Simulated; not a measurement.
# La4Ga10, r2SCAN: a self-consistent calculation at fixed positions

Program: an electronic-structure code (development build), plane waves with its own PAW datasets. The cell is a known structure type with other elements put in, at an estimated volume. It was generated, and needn't be a real material.

## Input

Lengths are in Å, energies in eV and positions fractional. Keys for the starting density, mixing and convergence are left out.

```yaml
crystal:
  lattice:
    - [4.251905, 0.0, 0.0]
    - [2.125953, -16.470267, 0.0]
    - [0.0, 0.0, -4.313554]
  atoms:
    - { symbol: La, position: [0.4322, 0.1356, 0.0] }
    - { symbol: La, position: [0.5678, 0.8644, 0.0] }
    - { symbol: La, position: [0.2975, 0.405, 0.0] }
    - { symbol: La, position: [0.7025, 0.595, 0.0] }
    - { symbol: Ga, position: [0.0, 0.0, 0.0] }
    - { symbol: Ga, position: [0.5, 0.0, 0.5] }
    - { symbol: Ga, position: [0.1368, 0.7264, 0.0] }
    - { symbol: Ga, position: [0.8632, 0.2736, 0.0] }
    - { symbol: Ga, position: [0.3617, 0.2766, 0.5] }
    - { symbol: Ga, position: [0.6383, 0.7234, 0.5] }
    - { symbol: Ga, position: [0.0713, 0.8574, 0.5] }
    - { symbol: Ga, position: [0.9287, 0.1426, 0.5] }
    - { symbol: Ga, position: [0.2224, 0.5552, 0.5] }
    - { symbol: Ga, position: [0.7776, 0.4448, 0.5] }
kpoints:
  mp_grid: { grid: [4, 2, 4], shift: [0.5, 0.5, 0.0] }
magnetization:
  spin_polarized: false
scf:
  occupations: { method: gaussian, width: 0.0145 }
  lower_state_search: "off"
hamiltonian:
  pseudopotentials: { kind: paw }
  xc: r2scan
basis:
  ecutwfc: 500
```

## Result

- Free energy: -62967.1641 eV per cell, -4497.6546 eV per atom (its zero depends on the PAW datasets)
- Energy extrapolated to zero smearing: -62967.1637 eV per cell
- Valence electrons: 174
- k-points at the start of the run: 12
- Spin: not polarised

Electrons near each atom are the smooth valence density's integral over a sphere (radii in Å: La 1.40, Ga 1.40). The spheres may overlap, only waves up to 11 Å⁻¹ are summed, and the values aren't ionic charges.

| Atom | Electrons |
|---|---|
| La 1 | 8.42 |
| La 2 | 8.42 |
| La 3 | 8.31 |
| La 4 | 8.31 |
| Ga 5 | 11.93 |
| Ga 6 | 11.94 |
| Ga 7 | 11.96 |
| Ga 8 | 11.96 |
| Ga 9 | 11.93 |
| Ga 10 | 11.93 |
| Ga 11 | 12.03 |
| Ga 12 | 12.03 |
| Ga 13 | 12.03 |
| Ga 14 | 12.03 |

Long-wave Fourier components of the smooth valence density, as its integral over the cell times exp(-iG·r), in electrons:

| h k l | d, Å | Re | Im |
|---|---|---|---|
| 0 1 0 | 16.470 | 5.91 | 0.00 |
| 0 2 0 | 8.235 | -4.17 | 0.00 |
| 0 3 0 | 5.490 | 1.89 | 0.00 |
| 0 0 1 | 4.314 | -16.8 | 0.00 |
| 1 0 0 | 4.217 | 7.65 | 0.00 |
| 1 1 0 | 4.217 | 7.65 | 0.00 |
| 0 1 1 | 4.173 | 5.01 | 0.00 |
| 0 1 -1 | 4.173 | 5.01 | 0.00 |
| 0 4 0 | 4.118 | 18.6 | 0.00 |
| 1 2 0 | 3.965 | 0.44 | 0.00 |
| 1 -1 0 | 3.965 | 0.43 | 0.00 |
| 0 2 1 | 3.821 | -8.87 | 0.00 |
| 0 2 -1 | 3.821 | -8.87 | 0.00 |
| 1 3 0 | 3.572 | -2.79 | 0.00 |

This state isn't known to be the ground state.
